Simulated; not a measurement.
# Sc2Au2Si2, r2SCAN: a self-consistent calculation at fixed positions

Program: an electronic-structure code (development build), plane waves with its own PAW datasets. The cell is strained, with displaced atoms. It was generated, and needn't be a real material.

## Input

Lengths are in Å, energies in eV and positions fractional. Keys for the starting density, mixing and convergence are left out.

```yaml
crystal:
  lattice:
    - [4.318998, 0.010447, -0.005289]
    - [-2.150451, 3.646438, -0.01604]
    - [-0.008543, -0.034846, 6.904167]
  atoms:
    - { symbol: Sc, position: [0.103387, 0.052843, 0.517719] }
    - { symbol: Au, position: [0.618724, 0.366433, 0.229724] }
    - { symbol: Au, position: [0.647051, 0.34882, 0.793869] }
    - { symbol: Sc, position: [0.046963, 0.99419, 0.023365] }
    - { symbol: Si, position: [0.357155, 0.759303, 0.25947] }
    - { symbol: Si, position: [0.41686, 0.666739, 0.659309] }
kpoints:
  mp_grid: { grid: [5, 5, 3], shift: [0.0, 0.5, 0.5] }
magnetization:
  spin_polarized: false
scf:
  occupations: { method: cold, width: 0.0446 }
  lower_state_search: "off"
hamiltonian:
  pseudopotentials: { kind: paw }
  xc: r2scan
basis:
  ecutwfc: 500
```

## Result

- Free energy: -31888.6046 eV per cell, -5314.7674 eV per atom (its zero depends on the PAW datasets)
- Energy extrapolated to zero smearing: -31888.6042 eV per cell
- Valence electrons: 68
- k-points at the start of the run: 38
- Spin: not polarised

Electrons near each atom are the smooth valence density's integral over a sphere (radii in Å: Sc 1.40, Au 1.40, Si 1.40). The spheres may overlap, only waves up to 11 Å⁻¹ are summed, and the values aren't ionic charges.

| Atom | Electrons |
|---|---|
| Sc 1 | 9.70 |
| Au 2 | 18.29 |
| Au 3 | 18.13 |
| Sc 4 | 9.61 |
| Si 5 | 3.75 |
| Si 6 | 3.68 |

Long-wave Fourier components of the smooth valence density, as the integral over the cell of the density times exp(-iG·r), in electrons:

| h k l | d, Å | Re | Im |
|---|---|---|---|
| 0 0 1 | 6.904 | 4.90 | -1.29 |
| 1 0 0 | 3.725 | -8.11 | 11.3 |
| 1 -1 0 | 3.710 | 8.26 | -28.9 |
| 0 1 0 | 3.651 | -3.58 | -20.1 |
| 0 0 2 | 3.452 | -12.3 | -1.32 |
| 1 0 -1 | 3.289 | 0.00 | 5.07 |
| 1 -1 1 | 3.272 | -2.48 | -8.27 |
| 1 0 1 | 3.269 | -3.06 | 7.79 |
| 1 -1 -1 | 3.264 | 0.39 | -3.22 |
| 0 1 -1 | 3.241 | -3.60 | -2.52 |
| 0 1 1 | 3.214 | -1.16 | -1.86 |
| 1 0 -2 | 2.541 | 25.6 | -13.9 |
| 1 -1 2 | 2.531 | 14.9 | 9.49 |
| 1 -1 -2 | 2.523 | 10.7 | 17.8 |

This state isn't known to be the ground state.
